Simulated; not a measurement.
# LaSi3Ir, r2SCAN: a self-consistent calculation at fixed positions

Program: an electronic-structure code (development build), plane waves with its own PAW datasets. The cell is strained, with displaced atoms. It was generated, and needn't be a real material.

## Input

Lengths are in Å, energies in eV and positions fractional. Keys for the starting density, mixing and convergence are left out.

```yaml
crystal:
  lattice:
    - [-0.011024, 4.334753, -0.005309]
    - [4.332076, -0.011024, -6.3e-05]
    - [2.160599, 2.167964, -4.975249]
  atoms:
    - { symbol: La, position: [0.038969, 0.029471, 0.988363] }
    - { symbol: Si, position: [0.760429, 0.228245, 0.474592] }
    - { symbol: Si, position: [0.281489, 0.777892, 0.494203] }
    - { symbol: Ir, position: [0.691909, 0.678778, 0.685451] }
    - { symbol: Si, position: [0.434332, 0.393828, 0.164073] }
kpoints:
  mp_grid: { grid: [5, 5, 4], shift: [0.0, 0.5, 0.5] }
magnetization:
  spin_polarized: false
scf:
  occupations: { method: methfessel_paxton, width: 0.2 }
  lower_state_search: "off"
hamiltonian:
  pseudopotentials: { kind: paw }
  xc: r2scan
basis:
  ecutwfc: 500
```

## Result

- Free energy: -20134.4747 eV per cell, -4026.8949 eV per atom (its zero depends on the PAW datasets)
- Energy extrapolated to zero smearing: -20134.4761 eV per cell
- Valence electrons: 40
- k-points at the start of the run: 50
- Spin: not polarised

Electrons near each atom are the smooth valence density's integral over a sphere (radii in Å: La 1.40, Si 1.40, Ir 1.40). The spheres may overlap, only waves up to 11 Å⁻¹ are summed, and the values aren't ionic charges.

| Atom | Electrons |
|---|---|
| La 1 | 8.22 |
| Si 2 | 3.69 |
| Si 3 | 3.61 |
| Ir 4 | 16.46 |
| Si 5 | 3.51 |

Long-wave Fourier components of the smooth valence density, as its integral over the cell times exp(-iG·r), in electrons:

| h k l | d, Å | Re | Im |
|---|---|---|---|
| 0 0 1 | 4.973 | -1.90 | 10.6 |
| 1 0 1 | 3.977 | -4.28 | -8.63 |
| 0 1 1 | 3.972 | -5.04 | -9.48 |
| 0 1 0 | 3.971 | -0.52 | 8.97 |
| 1 0 0 | 3.970 | -0.78 | 9.52 |
| 1 -1 0 | 3.072 | 13.1 | -1.10 |
| 1 1 1 | 3.056 | 12.3 | -4.82 |
| 1 0 2 | 2.636 | 10.9 | -2.93 |
| 0 1 2 | 2.633 | 11.5 | -2.02 |
| 0 1 -1 | 2.633 | 11.6 | -1.14 |
| 1 0 -1 | 2.630 | 11.4 | -2.02 |
| 1 -1 1 | 2.615 | 1.69 | 7.48 |
| 1 -1 -1 | 2.611 | 0.68 | -7.75 |
| 1 1 2 | 2.606 | 3.96 | 7.20 |

This state isn't known to be the ground state.
